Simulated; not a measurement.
# CoNLi, a composed functional: a self-consistent calculation at fixed positions

Program: an electronic-structure code (development build), plane waves with its own PAW datasets. The cell is a known structure type with other elements put in, at an estimated volume. It was generated, and needn't be a real material.

## Input

Lengths are in Å, energies in eV and positions fractional. Keys for the starting density, mixing and convergence are left out.

```yaml
crystal:
  lattice:
    - [1.865473, 3.23109, 0.0]
    - [-1.865473, 3.23109, 0.0]
    - [0.0, 0.0, 3.514515]
  atoms:
    - { symbol: Co, position: [0.6667, 0.6666, 0.0], spin: 3.0 }
    - { symbol: "N", position: [0.6667, 0.6666, 0.5] }
    - { symbol: Li, position: [0.0, 0.0, 0.5] }
kpoints:
  mp_grid: { grid: [6, 6, 5], shift: [0, 0, 0] }
magnetization:
  spin_polarized: true
scf:
  occupations: { method: fermi_dirac }
hamiltonian:
  pseudopotentials: { kind: paw }
  xc: { exchange: pbe, correlation: pbe, exx: { coeff: 0.203 } }
basis:
  ecutwfc: 420
```

## Result

- Free energy: -5713.0947 eV per cell, -1904.3649 eV per atom (its zero depends on the PAW datasets)
- Energy extrapolated to zero smearing: -5713.0945 eV per cell
- Valence electrons: 25
- k-points at the start of the run: 39
- Spin: collinear
- Total spin moment of the cell: about 3.0 μB

Electrons near each atom are the smooth valence density's integral over a sphere (radii in Å: Co 1.39, N 1.02, Li 1.40). The spheres may overlap, only waves up to 11 Å⁻¹ are summed, and the values aren't ionic charges. The spin moments are the program's own, from other spheres that don't overlap.

| Atom | Electrons | Spin moment, μB |
|---|---|---|
| Co 1 | 17.14 | 2.30 |
| N 2 | 5.05 | 0.27 |
| Li 3 | 3.02 | 0.01 |

Long-wave Fourier components of the smooth valence density, as its integral over the cell times exp(-iG·r), in electrons:

| h k l | d, Å | Re | Im |
|---|---|---|---|
| 0 0 1 | 3.514 | 7.28 | 0.00 |
| 0 1 0 | 3.231 | -6.36 | 14.3 |
| 1 0 0 | 3.231 | -6.35 | 14.3 |
| 1 1 0 | 3.231 | -6.35 | -14.3 |
| 0 1 1 | 2.379 | -5.73 | 7.05 |
| 0 1 -1 | 2.379 | -5.73 | 7.05 |
| 1 0 1 | 2.379 | -5.72 | 7.06 |
| 1 0 -1 | 2.379 | -5.72 | 7.06 |
| 1 1 1 | 2.379 | -5.72 | -7.05 |
| 1 1 -1 | 2.379 | -5.72 | -7.05 |
| 1 2 0 | 1.865 | 12.1 | 0.01 |
| 1 -1 0 | 1.865 | 12.2 | -0.01 |
| 2 1 0 | 1.865 | 12.2 | 0.00 |
| 0 0 2 | 1.757 | 11.4 | 0.00 |

This state isn't known to be the ground state.
